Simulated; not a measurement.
# Si4Ir4Ca3, a composed functional: a self-consistent calculation at fixed positions

Program: an electronic-structure code (development build), plane waves with its own PAW datasets. The cell is strained, with displaced atoms. It was generated, and needn't be a real material.

## Input

Lengths are in Å, energies in eV and positions fractional. Keys for the starting density, mixing and convergence are left out.

```yaml
crystal:
  lattice:
    - [-3.886205, 3.528978, 3.46644]
    - [3.812397, -3.821861, 3.685515]
    - [3.881775, 3.817431, -3.759323]
  atoms:
    - { symbol: Si, position: [0.615769, 0.624279, 0.618344] }
    - { symbol: Si, position: [0.402434, 0.040783, 0.015886] }
    - { symbol: Si, position: [0.974032, 0.001692, 0.345823] }
    - { symbol: Si, position: [0.983401, 0.379756, 0.003467] }
    - { symbol: Ir, position: [0.232487, 0.240591, 0.296276] }
    - { symbol: Ir, position: [0.735754, 0.99679, 0.013371] }
    - { symbol: Ir, position: [0.0164, 0.028524, 0.727474] }
    - { symbol: Ir, position: [0.045349, 0.76731, 0.042149] }
    - { symbol: Ca, position: [0.010031, 0.481373, 0.476748] }
    - { symbol: Ca, position: [0.502302, 0.023472, 0.544157] }
    - { symbol: Ca, position: [0.495609, 0.529112, 0.014348] }
kpoints:
  mp_grid: { grid: [4, 4, 4], shift: [0.5, 0.5, 0.5] }
magnetization:
  spin_polarized: false
scf:
  occupations: { method: fermi_dirac }
  lower_state_search: "off"
hamiltonian:
  pseudopotentials: { kind: paw }
  xc: { exchange: r2scan, correlation: pbe }
basis:
  ecutwfc: 500
```

## Result

- Free energy: -55813.5993 eV per cell, -5073.9636 eV per atom (its zero depends on the PAW datasets)
- Energy extrapolated to zero smearing: -55813.5226 eV per cell
- Valence electrons: 114
- k-points at the start of the run: 32
- Spin: not polarised

Electrons near each atom are the smooth valence density's integral over a sphere (radii in Å: Si 1.40, Ir 1.40, Ca 1.40). The spheres may overlap, only waves up to 11 Å⁻¹ are summed, and the values aren't ionic charges.

| Atom | Electrons |
|---|---|
| Si 1 | 3.66 |
| Si 2 | 3.88 |
| Si 3 | 5.11 |
| Si 4 | 3.72 |
| Ir 5 | 16.80 |
| Ir 6 | 16.66 |
| Ir 7 | 16.12 |
| Ir 8 | 16.33 |
| Ca 9 | 8.55 |
| Ca 10 | 8.56 |
| Ca 11 | 8.57 |

Long-wave Fourier components of the smooth valence density, as its integral over the cell times exp(-iG·r), in electrons:

| h k l | d, Å | Re | Im |
|---|---|---|---|
| 0 1 -1 | 5.331 | 14.8 | 6.31 |
| 1 -1 0 | 5.312 | 18.5 | 4.26 |
| 0 0 1 | 5.300 | 16.1 | -4.86 |
| 1 0 -1 | 5.284 | 14.8 | 8.85 |
| 0 1 0 | 5.179 | 24.1 | -3.59 |
| 1 0 0 | 4.917 | 20.7 | -5.08 |
| 1 -1 -1 | 3.846 | 7.78 | 1.34 |
| 1 -1 1 | 3.664 | 4.29 | 0.23 |
| 1 1 -1 | 3.567 | 13.8 | 2.00 |
| 1 0 -2 | 3.139 | -15.2 | 15.6 |
| 1 -2 0 | 3.100 | -6.14 | 15.7 |
| 0 1 -2 | 3.096 | -16.9 | 24.8 |
| 1 -2 1 | 3.080 | -8.76 | 16.2 |
| 1 1 -2 | 3.063 | -11.5 | 29.2 |

This state isn't known to be the ground state.
